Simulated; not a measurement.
# Zn2Hg2Ba2, PBE: a self-consistent calculation at fixed positions

Program: an electronic-structure code (development build), plane waves with its own PAW datasets. The cell is a known structure type with other elements put in, then strained and with its atoms displaced. It was generated, and needn't be a real material.

## Input

Lengths are in Å, energies in eV and positions fractional. Keys for the starting density, mixing and convergence are left out.

```yaml
crystal:
  lattice:
    - [4.606416, -0.007399, -0.026145]
    - [-2.309616, 4.010584, 0.008372]
    - [-0.052943, -0.01099, 9.558273]
  atoms:
    - { symbol: Zn, position: [0.324025, 0.66275, 0.752346] }
    - { symbol: Zn, position: [0.656298, 0.337805, 0.248226] }
    - { symbol: Hg, position: [0.330835, 0.676558, 0.254719] }
    - { symbol: Hg, position: [0.656931, 0.319671, 0.737971] }
    - { symbol: Ba, position: [0.996515, 0.974802, 0.010871] }
    - { symbol: Ba, position: [0.017115, 0.014856, 0.508728] }
kpoints:
  mp_grid: { grid: [5, 5, 2], shift: [0.5, 0.0, 0.5] }
magnetization:
  spin_polarized: false
scf:
  occupations: { method: fermi_dirac, width: 0.0778 }
  lower_state_search: "off"
hamiltonian:
  pseudopotentials: { kind: paw }
  xc: pbe
basis:
  ecutwfc: 420
```

## Result

- Free energy: -46165.9330 eV per cell, -7694.3222 eV per atom (its zero depends on the PAW datasets)
- Energy extrapolated to zero smearing: -46165.8741 eV per cell
- Valence electrons: 84
- k-points at the start of the run: 25
- Spin: not polarised

Electrons near each atom are the smooth valence density's integral over a sphere (radii in Å: Zn 1.40, Hg 1.40, Ba 1.40). The spheres may overlap, only waves up to 11 Å⁻¹ are summed, and the values aren't ionic charges.

| Atom | Electrons |
|---|---|
| Zn 1 | 11.22 |
| Zn 2 | 11.23 |
| Hg 3 | 18.71 |
| Hg 4 | 18.71 |
| Ba 5 | 7.35 |
| Ba 6 | 7.36 |

Long-wave Fourier components of the smooth valence density, as its integral over the cell times exp(-iG·r), in electrons:

| h k l | d, Å | Re | Im |
|---|---|---|---|
| 0 0 1 | 9.558 | -1.72 | -0.17 |
| 0 0 2 | 4.779 | -41.0 | -2.98 |
| 0 1 0 | 4.007 | -12.9 | 0.19 |
| 1 -1 0 | 3.999 | -15.3 | -1.81 |
| 1 0 0 | 3.988 | -15.1 | -1.65 |
| 1 -1 -1 | 3.700 | -7.19 | 0.48 |
| 0 1 -1 | 3.698 | -9.75 | 1.51 |
| 1 0 -1 | 3.695 | 9.27 | 0.02 |
| 0 1 1 | 3.692 | 10.7 | 2.09 |
| 1 -1 1 | 3.678 | 8.43 | -0.40 |
| 1 0 1 | 3.666 | -7.79 | 0.02 |
| 0 0 3 | 3.186 | 3.40 | 0.14 |
| 1 -1 -2 | 3.080 | 31.6 | 0.59 |
| 1 0 -2 | 3.078 | 26.1 | 1.02 |

This state isn't known to be the ground state.
